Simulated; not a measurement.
# TmPb3, a composed functional: a self-consistent calculation at fixed positions

Program: an electronic-structure code (development build), plane waves with its own PAW datasets. The cell matches entry 1522333 of the Crystallography Open Database, at 1.007 times its volume per atom.

## Input

Lengths are in Å, energies in eV and positions fractional. Keys for the starting density, mixing and convergence are left out.

```yaml
crystal:
  lattice:
    - [4.805695, 0.0, 0.0]
    - [0.0, 4.805695, 0.0]
    - [0.0, 0.0, 4.805695]
  atoms:
    - { symbol: Tm, position: [0.0, 0.0, 0.0] }
    - { symbol: Pb, position: [0.0, 0.5, 0.5] }
    - { symbol: Pb, position: [0.5, 0.0, 0.5] }
    - { symbol: Pb, position: [0.5, 0.5, 0.0] }
kpoints:
  mp_grid: { grid: [4, 4, 4], shift: [0.0, 0.0, 0.0] }
magnetization:
  spin_polarized: false
scf:
  occupations: { method: fermi_dirac }
  lower_state_search: "off"
hamiltonian:
  pseudopotentials: { kind: paw }
  xc: { exchange: { pbe: 0.53, rpw86: 0.47 }, correlation: pbe }
basis:
  ecutwfc: 420
```

## Result

- Free energy: -48782.3568 eV per cell, -12195.5892 eV per atom (its zero depends on the PAW datasets)
- Energy extrapolated to zero smearing: -48782.1803 eV per cell
- Valence electrons: 65
- k-points at the start of the run: 10
- Spin: not polarised

Electrons near each atom are the smooth valence density's integral over a sphere (radii in Å: Tm 1.40, Pb 1.40). The spheres may overlap, only waves up to 11 Å⁻¹ are summed, and the values aren't ionic charges.

| Atom | Electrons |
|---|---|
| Tm 1 | 20.89 |
| Pb 2 | 12.06 |
| Pb 3 | 12.06 |
| Pb 4 | 12.06 |

Long-wave Fourier components of the smooth valence density, as its integral over the cell times exp(-iG·r), in electrons:

| h k l | d, Å | Re | Im |
|---|---|---|---|
| 0 0 1 | 4.806 | 8.64 | 0.00 |
| 0 1 0 | 4.806 | 8.64 | 0.00 |
| 1 0 0 | 4.806 | 8.64 | 0.00 |
| 0 1 1 | 3.398 | 8.37 | 0.00 |
| 0 1 -1 | 3.398 | 8.37 | 0.00 |
| 1 0 1 | 3.398 | 8.37 | 0.00 |
| 1 0 -1 | 3.398 | 8.37 | 0.00 |
| 1 1 0 | 3.398 | 8.37 | 0.00 |
| 1 -1 0 | 3.398 | 8.37 | 0.00 |
| 1 1 1 | 2.775 | 35.6 | 0.00 |
| 1 1 -1 | 2.775 | 35.6 | 0.00 |
| 1 -1 1 | 2.775 | 35.6 | 0.00 |
| 1 -1 -1 | 2.775 | 35.6 | 0.00 |
| 0 0 2 | 2.403 | 30.7 | 0.00 |

This state isn't known to be the ground state.
